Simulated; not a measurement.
# Au3Ga3Cd3, r2SCAN: a self-consistent calculation at fixed positions

Program: an electronic-structure code (development build), plane waves with its own PAW datasets. The cell is a known structure type with other elements put in, at an estimated volume. It was generated, and needn't be a real material.

## Input

Lengths are in Å, energies in eV and positions fractional. Keys for the starting density, mixing and convergence are left out.

```yaml
crystal:
  lattice:
    - [7.673908, 0.0, 0.0]
    - [-3.836954, 6.645801, 0.0]
    - [0.0, 0.0, 3.51378]
  atoms:
    - { symbol: Au, position: [0.0, 0.0, 0.0] }
    - { symbol: Au, position: [0.3333, 0.6667, 0.5] }
    - { symbol: Au, position: [0.6667, 0.3333, 0.5] }
    - { symbol: Ga, position: [0.2816, 0.0, 0.5] }
    - { symbol: Ga, position: [0.7184, 0.7184, 0.5] }
    - { symbol: Ga, position: [0.0, 0.2816, 0.5] }
    - { symbol: Cd, position: [0.6152, 0.0, 0.0] }
    - { symbol: Cd, position: [0.3848, 0.3848, 0.0] }
    - { symbol: Cd, position: [0.0, 0.6152, 0.0] }
kpoints:
  mp_grid: { grid: [3, 3, 5], shift: [0.0, 0.0, 0.0] }
magnetization:
  spin_polarized: false
scf:
  occupations: { method: fermi_dirac }
  lower_state_search: "off"
hamiltonian:
  pseudopotentials: { kind: paw }
  xc: r2scan
basis:
  ecutwfc: 500
```

## Result

- Free energy: -75666.9760 eV per cell, -8407.4418 eV per atom (its zero depends on the PAW datasets)
- Energy extrapolated to zero smearing: -75666.9140 eV per cell
- Valence electrons: 156
- k-points at the start of the run: 12
- Spin: not polarised

Electrons near each atom are the smooth valence density's integral over a sphere (radii in Å: Au 1.40, Ga 1.40, Cd 1.40). The spheres may overlap, only waves up to 11 Å⁻¹ are summed, and the values aren't ionic charges.

| Atom | Electrons |
|---|---|
| Au 1 | 17.88 |
| Au 2 | 17.85 |
| Au 3 | 17.85 |
| Ga 4 | 11.86 |
| Ga 5 | 11.86 |
| Ga 6 | 11.86 |
| Cd 7 | 18.70 |
| Cd 8 | 18.70 |
| Cd 9 | 18.70 |

Long-wave Fourier components of the smooth valence density, as its integral over the cell times exp(-iG·r), in electrons:

| h k l | d, Å | Re | Im |
|---|---|---|---|
| 1 0 0 | 6.646 | -1.89 | 0.00 |
| 0 1 0 | 6.646 | -1.89 | 0.00 |
| 1 -1 0 | 6.646 | -1.91 | 0.00 |
| 1 1 0 | 3.837 | 7.45 | 11.9 |
| 2 -1 0 | 3.837 | 7.45 | -11.9 |
| 1 -2 0 | 3.837 | 7.45 | 11.9 |
| 0 0 1 | 3.514 | 1.64 | 0.00 |
| 2 0 0 | 3.323 | 9.75 | 0.00 |
| 0 2 0 | 3.323 | 9.75 | 0.00 |
| 2 -2 0 | 3.323 | 9.78 | 0.00 |
| 0 1 1 | 3.106 | 11.7 | 0.00 |
| 0 1 -1 | 3.106 | 11.7 | 0.00 |
| 1 0 1 | 3.106 | 11.7 | 0.00 |
| 1 0 -1 | 3.106 | 11.7 | 0.00 |

This state isn't known to be the ground state.
